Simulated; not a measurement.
# Cs2Cl6Re, PBE: a self-consistent calculation at fixed positions

Program: an electronic-structure code (development build), plane waves with its own PAW datasets. The cell matches entry 1539495 of the Crystallography Open Database, at 1.038 times its volume per atom.

## Input

Lengths are in Å, energies in eV and positions fractional. Keys for the starting density, mixing and convergence are left out.

```yaml
crystal:
  lattice:
    - [0.0, 5.191614, 5.191614]
    - [5.191614, 0.0, 5.191614]
    - [5.191614, 5.191614, 0.0]
  atoms:
    - { symbol: Cs, position: [0.25, 0.25, 0.25] }
    - { symbol: Cs, position: [0.75, 0.75, 0.75] }
    - { symbol: Cl, position: [0.7698, 0.2302, 0.2302] }
    - { symbol: Cl, position: [0.2302, 0.7698, 0.2302] }
    - { symbol: Cl, position: [0.2302, 0.7698, 0.7698] }
    - { symbol: Cl, position: [0.7698, 0.2302, 0.7698] }
    - { symbol: Cl, position: [0.2302, 0.2302, 0.7698] }
    - { symbol: Cl, position: [0.7698, 0.7698, 0.2302] }
    - { symbol: Re, position: [0.0, 0.0, 0.0] }
kpoints:
  mp_grid: { grid: [3, 3, 3], shift: [0.0, 0.0, 0.0] }
magnetization:
  spin_polarized: false
scf:
  occupations: { method: fermi_dirac }
  lower_state_search: "off"
hamiltonian:
  pseudopotentials: { kind: paw }
  xc: pbe
basis:
  ecutwfc: 420
```

## Result

- Free energy: -28698.0684 eV per cell, -3188.6743 eV per atom (its zero depends on the PAW datasets)
- Energy extrapolated to zero smearing: -28697.8852 eV per cell
- Valence electrons: 75
- k-points at the start of the run: 4
- Spin: not polarised

Electrons near each atom are the smooth valence density's integral over a sphere (radii in Å: Cs 1.40, Cl 1.28, Re 1.40). The spheres may overlap, only waves up to 11 Å⁻¹ are summed, and the values aren't ionic charges.

| Atom | Electrons |
|---|---|
| Cs 1 | 6.68 |
| Cs 2 | 6.68 |
| Cl 3 | 6.23 |
| Cl 4 | 6.23 |
| Cl 5 | 6.23 |
| Cl 6 | 6.23 |
| Cl 7 | 6.23 |
| Cl 8 | 6.23 |
| Re 9 | 13.52 |

Long-wave Fourier components of the smooth valence density, as its integral over the cell times exp(-iG·r), in electrons:

| h k l | d, Å | Re | Im |
|---|---|---|---|
| 0 1 0 | 5.995 | 16.9 | 0.00 |
| 1 0 0 | 5.995 | 16.9 | 0.00 |
| 1 1 1 | 5.995 | 16.9 | 0.00 |
| 0 0 1 | 5.995 | 16.9 | 0.00 |
| 0 1 1 | 5.192 | 11.5 | 0.00 |
| 1 0 1 | 5.192 | 11.5 | 0.00 |
| 1 1 0 | 5.192 | 11.5 | 0.00 |
| 1 -1 0 | 3.671 | 9.68 | 0.00 |
| 1 2 1 | 3.671 | 9.68 | 0.00 |
| 2 1 1 | 3.671 | 9.68 | 0.00 |
| 0 1 -1 | 3.671 | 9.68 | 0.00 |
| 1 0 -1 | 3.671 | 9.68 | 0.00 |
| 1 1 2 | 3.671 | 9.68 | 0.00 |
| 0 1 2 | 3.131 | 7.56 | 0.00 |

This state isn't known to be the ground state.
